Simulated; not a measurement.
# CoH3Eu, PBE +U: a self-consistent calculation at fixed positions

Program: an electronic-structure code (development build), plane waves with its own PAW datasets. The cell is a known structure type with other elements put in, at an estimated volume. It was generated, and needn't be a real material.

## Input

Lengths are in Å, energies in eV and positions fractional. Keys for the starting density, mixing and convergence are left out.

```yaml
crystal:
  lattice:
    - [3.72584425, 0.0, 0.0]
    - [0.0, 3.72584425, 0.0]
    - [0.0, 0.0, 3.72584425]
  atoms:
    - { symbol: Co, position: [0.0, 0.0, 0.0] }
    - { symbol: H, position: [0.5, 0.0, 0.0] }
    - { symbol: H, position: [0.0, 0.5, 0.0] }
    - { symbol: H, position: [0.0, 0.0, 0.5] }
    - { symbol: Eu, position: [0.5, 0.5, 0.5] }
kpoints:
  mp_grid: { grid: [5, 5, 5], shift: [0.0, 0.0, 0.0] }
magnetization:
  spin_polarized: true
scf:
  occupations: { method: tetrahedron }
hamiltonian:
  pseudopotentials: { kind: paw }
  xc: pbe
  hubbard:
    projectors: all-electron-ortho-atomic
    sites:
      - { species: Co, l: d, u_eff: 6.32 }
      - { species: Eu, l: f, u_eff: 3.73 }
basis:
  ecutwfc: 420
```

## Result

- Free energy: -13939.7737 eV per cell, -2787.9547 eV per atom (its zero depends on the PAW datasets)
- Valence electrons: 37
- k-points at the start of the run: 10
- Spin: collinear
- Total spin moment of the cell: about 9.0 μB

Electrons near each atom are the smooth valence density's integral over a sphere (radii in Å: Co 1.39, H 0.66, Eu 1.40). The spheres may overlap, only waves up to 11 Å⁻¹ are summed, and the values aren't ionic charges. The spin moments are the program's own, from other spheres that don't overlap.

| Atom | Electrons | Spin moment, μB |
|---|---|---|
| Co 1 | 16.64 | 1.62 |
| H 2 | 0.66 | -0.02 |
| H 3 | 0.66 | -0.02 |
| H 4 | 0.66 | -0.02 |
| Eu 5 | 14.92 | 6.79 |

Long-wave Fourier components of the smooth valence density, as its integral over the cell times exp(-iG·r), in electrons:

| h k l | d, Å | Re | Im |
|---|---|---|---|
| 0 0 1 | 3.726 | 3.15 | 0.00 |
| 0 1 0 | 3.726 | 3.15 | 0.00 |
| 1 0 0 | 3.726 | 3.15 | 0.00 |
| 0 1 1 | 2.635 | 19.8 | 0.00 |
| 0 1 -1 | 2.635 | 19.8 | 0.00 |
| 1 0 1 | 2.635 | 19.8 | 0.00 |
| 1 0 -1 | 2.635 | 19.8 | 0.00 |
| 1 1 0 | 2.635 | 19.8 | 0.00 |
| 1 -1 0 | 2.635 | 19.8 | 0.00 |
| 1 1 1 | 2.151 | 1.91 | 0.00 |
| 1 1 -1 | 2.151 | 1.91 | 0.00 |
| 1 -1 1 | 2.151 | 1.91 | 0.00 |
| 1 -1 -1 | 2.151 | 1.91 | 0.00 |
| 0 0 2 | 1.863 | 15.5 | 0.00 |

This state isn't known to be the ground state.
